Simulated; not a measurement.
# AlTl2As2S6, revPBE: a self-consistent calculation at fixed positions

Program: an electronic-structure code (development build), plane waves with its own PAW datasets. The cell is a known structure type with other elements put in, at an estimated volume. It was generated, and needn't be a real material.

## Input

Lengths are in Å, energies in eV and positions fractional. Keys for the starting density, mixing and convergence are left out.

```yaml
crystal:
  lattice:
    - [6.507246, 0.0, 0.0]
    - [-3.253623, 5.635441, 0.0]
    - [0.0, 0.0, 6.978729]
  atoms:
    - { symbol: Al, position: [0.0, 0.0, 0.0] }
    - { symbol: Tl, position: [0.33333, 0.66667, 0.3823] }
    - { symbol: Tl, position: [0.66667, 0.33333, 0.6177] }
    - { symbol: As, position: [0.33333, 0.66667, 0.9266] }
    - { symbol: As, position: [0.66667, 0.33333, 0.0734] }
    - { symbol: S, position: [0.2051, 0.3346, 0.7684] }
    - { symbol: S, position: [0.6654, 0.8705, 0.7684] }
    - { symbol: S, position: [0.1295, 0.7949, 0.7684] }
    - { symbol: S, position: [0.7949, 0.6654, 0.2316] }
    - { symbol: S, position: [0.3346, 0.1295, 0.2316] }
    - { symbol: S, position: [0.8705, 0.2051, 0.2316] }
kpoints:
  mp_grid: { grid: [3, 3, 3], shift: [0.0, 0.0, 0.5] }
magnetization:
  spin_polarized: false
scf:
  occupations: { method: fermi_dirac }
  lower_state_search: "off"
hamiltonian:
  pseudopotentials: { kind: paw }
  xc: revpbe
basis:
  ecutwfc: 420
```

## Result

- Free energy: -38600.8988 eV per cell, -3509.1726 eV per atom (its zero depends on the PAW datasets)
- Energy extrapolated to zero smearing: -38600.8026 eV per cell
- Valence electrons: 95
- k-points at the start of the run: 8
- Spin: not polarised

Electrons near each atom are the smooth valence density's integral over a sphere (radii in Å: Al 1.40, Tl 1.40, As 1.40, S 1.32). The spheres may overlap, only waves up to 11 Å⁻¹ are summed, and the values aren't ionic charges.

| Atom | Electrons |
|---|---|
| Al 1 | 2.07 |
| Tl 2 | 11.15 |
| Tl 3 | 11.15 |
| As 4 | 14.41 |
| As 5 | 14.41 |
| S 6 | 5.38 |
| S 7 | 5.38 |
| S 8 | 5.38 |
| S 9 | 5.38 |
| S 10 | 5.38 |
| S 11 | 5.38 |

Long-wave Fourier components of the smooth valence density, as its integral over the cell times exp(-iG·r), in electrons:

| h k l | d, Å | Re | Im |
|---|---|---|---|
| 0 0 1 | 6.979 | 13.5 | 0.00 |
| 1 0 0 | 5.635 | -17.4 | 0.00 |
| 0 1 0 | 5.635 | -17.4 | 0.00 |
| 1 -1 0 | 5.635 | -17.4 | 0.00 |
| 0 1 1 | 4.384 | -7.16 | 0.00 |
| 0 1 -1 | 4.384 | 2.87 | 0.00 |
| 1 0 1 | 4.384 | 2.87 | 0.00 |
| 1 0 -1 | 4.384 | -7.16 | 0.00 |
| 1 -1 1 | 4.384 | -7.16 | 0.00 |
| 1 -1 -1 | 4.384 | 2.87 | 0.00 |
| 0 0 2 | 3.489 | -3.74 | 0.00 |
| 1 1 0 | 3.254 | 30.1 | 0.00 |
| 2 -1 0 | 3.254 | 30.1 | 0.00 |
| 1 -2 0 | 3.254 | 30.1 | 0.00 |

This state isn't known to be the ground state.
